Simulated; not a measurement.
# CaMg2As2, r2SCAN with spin-orbit coupling: a self-consistent calculation at fixed positions

Program: an electronic-structure code (development build), plane waves with its own PAW datasets. The cell is strained, with displaced atoms. It was generated, and needn't be a real material.

## Input

Lengths are in Å, energies in eV and positions fractional. Keys for the starting density, mixing and convergence are left out.

```yaml
crystal:
  lattice:
    - [2.1976, 3.807926, 0.019967]
    - [-2.209165, 3.814602, 0.029502]
    - [-0.015664, 0.046921, 7.120765]
  atoms:
    - { symbol: Ca, position: [0.995405, 0.010043, 0.02097] }
    - { symbol: Mg, position: [0.364547, 0.307672, 0.648957] }
    - { symbol: Mg, position: [0.632814, 0.68776, 0.365687] }
    - { symbol: As, position: [0.32991, 0.335389, 0.252856] }
    - { symbol: As, position: [0.645694, 0.685149, 0.738522] }
kpoints:
  mp_grid: { grid: [5, 5, 3], shift: [0.0, 0.5, 0.0] }
magnetization:
  noncollinear: true
  spin_orbit: true
scf:
  occupations: { method: fermi_dirac }
hamiltonian:
  pseudopotentials: { kind: paw_fr }
  xc: r2scan
basis:
  ecutwfc: 500
```

## Result

- Free energy: -15402.3400 eV per cell, -3080.4680 eV per atom (its zero depends on the PAW datasets)
- Energy extrapolated to zero smearing: -15402.3400 eV per cell
- Valence electrons: 60
- k-points at the start of the run: 38
- Spin: spinor wavefunctions, with every site's spin moment under 0.01 μB

Electrons near each atom are the smooth valence density's integral over a sphere (radii in Å: Ca 1.40, Mg 1.40, As 1.40). The spheres may overlap, only waves up to 11 Å⁻¹ are summed, and the values aren't ionic charges.

| Atom | Electrons |
|---|---|
| Ca 1 | 8.36 |
| Mg 2 | 9.00 |
| Mg 3 | 8.98 |
| As 4 | 14.26 |
| As 5 | 14.27 |

Long-wave Fourier components of the smooth valence density, as the integral over the cell of the density times exp(-iG·r), in electrons:

| h k l | d, Å | Re | Im |
|---|---|---|---|
| 0 0 1 | 7.120 | -4.16 | -0.62 |
| 0 1 0 | 3.820 | -9.71 | 0.20 |
| 1 1 0 | 3.811 | -12.0 | -0.53 |
| 1 0 0 | 3.810 | -16.5 | -0.88 |
| 0 0 2 | 3.560 | -19.5 | -2.61 |
| 0 1 1 | 3.381 | 1.08 | -0.93 |
| 1 1 1 | 3.378 | 19.4 | -0.09 |
| 1 0 1 | 3.363 | 3.23 | -3.03 |
| 1 0 -1 | 3.356 | 22.4 | 1.77 |
| 0 1 -1 | 3.352 | 18.6 | -1.86 |
| 1 1 -1 | 3.342 | 2.05 | 1.87 |
| 1 1 2 | 2.619 | 25.2 | -1.85 |
| 0 1 2 | 2.618 | 3.36 | -0.83 |
| 1 0 2 | 2.605 | 8.15 | 0.99 |

This state isn't known to be the ground state.
